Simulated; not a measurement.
# H4Zr2Sb4Te4Se2, PBE: a self-consistent calculation at fixed positions

Program: an electronic-structure code (development build), plane waves with its own PAW datasets. The cell is a stack of two films. It was generated, and needn't be a real material.

## Input

Lengths are in Å, energies in eV and positions fractional. Keys for the starting density, mixing and convergence are left out.

```yaml
crystal:
  lattice:
    - [3.723776, 0.001454, 0.009219]
    - [-1.772641, 3.221628, -0.012265]
    - [0.071487, -0.069474, 28.290482]
  atoms:
    - { symbol: H, position: [0.305042, 0.154422, 0.019304] }
    - { symbol: H, position: [0.905859, 0.528791, 0.094342] }
    - { symbol: H, position: [0.604967, 0.838124, 0.057553] }
    - { symbol: H, position: [0.236336, 0.219403, 0.131869] }
    - { symbol: Zr, position: [0.949806, 0.49069, 0.038215] }
    - { symbol: Zr, position: [0.559246, 0.872665, 0.112418] }
    - { symbol: Sb, position: [0.325195, 0.968231, 0.275519] }
    - { symbol: Sb, position: [0.992957, 0.308121, 0.69324] }
    - { symbol: Sb, position: [0.31582, 0.974207, 0.54007] }
    - { symbol: Sb, position: [0.979465, 0.308968, 0.958223] }
    - { symbol: Te, position: [0.660088, 0.645793, 0.347985] }
    - { symbol: Te, position: [0.314721, 0.972853, 0.766107] }
    - { symbol: Te, position: [0.990961, 0.293652, 0.466913] }
    - { symbol: Te, position: [0.654441, 0.637417, 0.887017] }
    - { symbol: Se, position: [0.977527, 0.285705, 0.198716] }
    - { symbol: Se, position: [0.654559, 0.629944, 0.617421] }
kpoints:
  mp_grid: { grid: [6, 6, 1], shift: [0.5, 0.0, 0.5] }
magnetization:
  spin_polarized: false
scf:
  occupations: { method: fermi_dirac }
  lower_state_search: "off"
hamiltonian:
  pseudopotentials: { kind: paw }
  xc: pbe
basis:
  ecutwfc: 420
```

## Result

- Free energy: -73224.4562 eV per cell, -4576.5285 eV per atom (its zero depends on the PAW datasets)
- Energy extrapolated to zero smearing: -73224.3503 eV per cell
- Valence electrons: 184
- k-points at the start of the run: 18
- Spin: not polarised

Electrons near each atom are the smooth valence density's integral over a sphere (radii in Å: H 0.66, Zr 1.40, Sb 1.40, Te 1.40, Se 1.40). The spheres may overlap, only waves up to 11 Å⁻¹ are summed, and the values aren't ionic charges.

| Atom | Electrons |
|---|---|
| H 1 | 0.64 |
| H 2 | 0.81 |
| H 3 | 0.84 |
| H 4 | 0.64 |
| Zr 5 | 10.61 |
| Zr 6 | 10.26 |
| Sb 7 | 12.95 |
| Sb 8 | 12.95 |
| Sb 9 | 12.95 |
| Sb 10 | 13.28 |
| Te 11 | 14.04 |
| Te 12 | 14.04 |
| Te 13 | 14.04 |
| Te 14 | 14.05 |
| Se 15 | 14.90 |
| Se 16 | 14.89 |

Long-wave Fourier components of the smooth valence density, as its integral over the cell times exp(-iG·r), in electrons:

| h k l | d, Å | Re | Im |
|---|---|---|---|
| 0 0 1 | 28.290 | -1.41 | 0.04 |
| 0 0 2 | 14.145 | -0.33 | -9.79 |
| 0 0 3 | 9.430 | 7.80 | 12.3 |
| 0 0 4 | 7.072 | 9.43 | 3.58 |
| 0 0 5 | 5.658 | -15.2 | 8.01 |
| 0 0 6 | 4.715 | -3.16 | 0.24 |
| 0 0 7 | 4.041 | -15.8 | -21.6 |
| 0 0 8 | 3.536 | 5.99 | 8.58 |
| 1 0 0 | 3.263 | 10.6 | 7.64 |
| 1 0 1 | 3.243 | 9.22 | 3.92 |
| 1 0 -1 | 3.241 | 7.36 | 11.1 |
| 0 1 0 | 3.222 | -5.91 | -5.69 |
| 0 1 -1 | 3.203 | -4.18 | 0.43 |
| 0 1 1 | 3.200 | -11.7 | -7.10 |

This state isn't known to be the ground state.
